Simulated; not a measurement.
# I2NaO4H8, r2SCAN: a self-consistent calculation at fixed positions

Program: an electronic-structure code (development build), plane waves with its own PAW datasets. The cell is a crystal's, with a point defect. It was generated, and needn't be a real material.

## Input

Lengths are in Å, energies in eV and positions fractional. Keys for the starting density, mixing and convergence are left out.

```yaml
crystal:
  lattice:
    - [5.928625, -0.006833, -0.065268]
    - [-2.958743, 6.367737, 0.163884]
    - [-1.099241, -2.92082, 6.372994]
  atoms:
    - { symbol: I, position: [0.139586, 0.881767, 0.220357] }
    - { symbol: I, position: [0.869141, 0.123861, 0.770118] }
    - { symbol: Na, position: [0.817663, 0.647114, 0.492214] }
    - { symbol: O, position: [0.378569, 0.516151, 0.293943] }
    - { symbol: O, position: [0.611929, 0.483996, 0.705063] }
    - { symbol: O, position: [0.209948, 0.716301, 0.705194] }
    - { symbol: O, position: [0.795272, 0.284133, 0.294332] }
    - { symbol: H, position: [0.376427, 0.848615, 0.729427] }
    - { symbol: H, position: [0.626776, 0.148854, 0.26885] }
    - { symbol: H, position: [0.206201, 0.740051, 0.850837] }
    - { symbol: H, position: [0.794198, 0.261008, 0.148947] }
    - { symbol: H, position: [0.272014, 0.381827, 0.160549] }
    - { symbol: H, position: [0.736013, 0.638064, 0.859741] }
    - { symbol: H, position: [0.338651, 0.629216, 0.289523] }
    - { symbol: H, position: [0.661246, 0.36462, 0.708401] }
kpoints:
  mp_grid: { grid: [4, 3, 3], shift: [0.5, 0.5, 0.0] }
magnetization:
  spin_polarized: false
scf:
  occupations: { method: gaussian, width: 0.0118 }
  lower_state_search: "off"
hamiltonian:
  pseudopotentials: { kind: paw }
  xc: r2scan
basis:
  ecutwfc: 500
```

## Result

- Free energy: -18948.8012 eV per cell, -1263.2534 eV per atom (its zero depends on the PAW datasets)
- Energy extrapolated to zero smearing: -18948.7998 eV per cell
- Valence electrons: 75
- k-points at the start of the run: 18
- Spin: not polarised

Electrons near each atom are the smooth valence density's integral over a sphere (radii in Å: I 1.40, Na 1.40, O 0.95, H 0.66). The spheres may overlap, only waves up to 11 Å⁻¹ are summed, and the values aren't ionic charges.

| Atom | Electrons |
|---|---|
| I 1 | 15.02 |
| I 2 | 15.00 |
| Na 3 | 8.33 |
| O 4 | 6.02 |
| O 5 | 5.82 |
| O 6 | 5.96 |
| O 7 | 5.95 |
| H 8 | 1.04 |
| H 9 | 1.01 |
| H 10 | 0.96 |
| H 11 | 0.98 |
| H 12 | 1.00 |
| H 13 | 0.71 |
| H 14 | 1.17 |
| H 15 | 0.97 |

Long-wave Fourier components of the smooth valence density, as its integral over the cell times exp(-iG·r), in electrons:

| h k l | d, Å | Re | Im |
|---|---|---|---|
| 0 0 1 | 6.419 | -8.70 | -0.31 |
| 0 1 0 | 5.838 | 1.03 | 6.04 |
| 0 1 -1 | 5.561 | 3.30 | -5.78 |
| 1 -1 0 | 5.375 | -3.04 | -6.39 |
| 1 0 0 | 5.075 | 14.7 | 6.23 |
| 1 0 -1 | 4.828 | 18.2 | -7.61 |
| 1 -1 1 | 4.159 | -18.1 | 5.85 |
| 1 -1 -1 | 4.084 | 12.4 | 5.32 |
| 0 1 1 | 3.654 | 16.0 | -5.04 |
| 1 0 1 | 3.465 | -12.7 | -6.70 |
| 0 1 -2 | 3.453 | -16.4 | 7.59 |
| 1 1 -1 | 3.439 | 4.97 | 0.60 |
| 1 -2 0 | 3.350 | -27.8 | 0.52 |
| 1 -2 1 | 3.315 | -29.1 | -1.37 |

This state isn't known to be the ground state.
